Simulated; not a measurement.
# Sn4O8, a composed functional: a self-consistent calculation at fixed positions

Program: an electronic-structure code (development build), plane waves with its own PAW datasets. The cell is strained, with displaced atoms. It was generated, and needn't be a real material.

## Input

Lengths are in Å, energies in eV and positions fractional. Keys for the starting density, mixing and convergence are left out.

```yaml
crystal:
  lattice:
    - [4.798276, 0.068865, 0.145358]
    - [0.068865, 4.774507, 0.187457]
    - [0.195518, 0.252144, 6.536915]
  atoms:
    - { symbol: Sn, position: [0.00077, 0.016757, 0.999097] }
    - { symbol: Sn, position: [0.010725, 0.988401, 0.50855] }
    - { symbol: Sn, position: [0.516484, 0.51445, 0.269184] }
    - { symbol: Sn, position: [0.505296, 0.50704, 0.745711] }
    - { symbol: O, position: [0.306507, 0.318662, 0.974623] }
    - { symbol: O, position: [0.315437, 0.29739, 0.494213] }
    - { symbol: O, position: [0.234242, 0.808655, 0.256334] }
    - { symbol: O, position: [0.201275, 0.817606, 0.760917] }
    - { symbol: O, position: [0.738701, 0.701997, 0.990135] }
    - { symbol: O, position: [0.697019, 0.690512, 0.482225] }
    - { symbol: O, position: [0.825962, 0.200948, 0.249765] }
    - { symbol: O, position: [0.802958, 0.184558, 0.73612] }
kpoints:
  mp_grid: { grid: [4, 4, 3], shift: [0.5, 0.5, 0.0] }
magnetization:
  spin_polarized: false
scf:
  occupations: { method: fermi_dirac, width: 0.1023 }
  lower_state_search: "off"
hamiltonian:
  pseudopotentials: { kind: paw }
  xc:
    exchange: { pbe: { weight: 1.0, kappa: 1.051, mu: 0.2182 } }
    correlation: { pbe: { weight: 1.0, beta: 0.0628 } }
basis:
  ecutwfc: 420
```

## Result

- Free energy: -28659.2396 eV per cell, -2388.2700 eV per atom (its zero depends on the PAW datasets)
- Energy extrapolated to zero smearing: -28659.2395 eV per cell
- Valence electrons: 104
- k-points at the start of the run: 24
- Spin: not polarised

Electrons near each atom are the smooth valence density's integral over a sphere (radii in Å: Sn 1.40, O 0.95). The spheres may overlap, only waves up to 11 Å⁻¹ are summed, and the values aren't ionic charges.

| Atom | Electrons |
|---|---|
| Sn 1 | 12.61 |
| Sn 2 | 12.57 |
| Sn 3 | 12.86 |
| Sn 4 | 12.68 |
| O 5 | 5.75 |
| O 6 | 5.76 |
| O 7 | 5.76 |
| O 8 | 5.78 |
| O 9 | 5.69 |
| O 10 | 5.80 |
| O 11 | 5.74 |
| O 12 | 5.77 |

Long-wave Fourier components of the smooth valence density, as its integral over the cell times exp(-iG·r), in electrons:

| h k l | d, Å | Re | Im |
|---|---|---|---|
| 0 0 1 | 6.513 | -2.07 | 1.17 |
| 1 0 0 | 4.791 | 0.24 | 0.49 |
| 0 1 0 | 4.763 | 0.51 | 1.03 |
| 0 1 1 | 3.993 | 2.17 | 0.25 |
| 1 0 1 | 3.972 | 4.06 | 0.95 |
| 1 0 -1 | 3.756 | 1.94 | -0.58 |
| 0 1 -1 | 3.712 | -0.14 | -1.82 |
| 1 1 0 | 3.421 | 38.7 | -3.90 |
| 1 -1 0 | 3.336 | 38.7 | -0.54 |
| 0 0 2 | 3.257 | -0.08 | 4.45 |
| 1 1 1 | 3.157 | -5.53 | 1.38 |
| 1 -1 -1 | 2.985 | -2.02 | 0.15 |
| 1 -1 1 | 2.954 | -0.09 | 2.95 |
| 1 1 -1 | 2.915 | 1.29 | 0.22 |

This state isn't known to be the ground state.
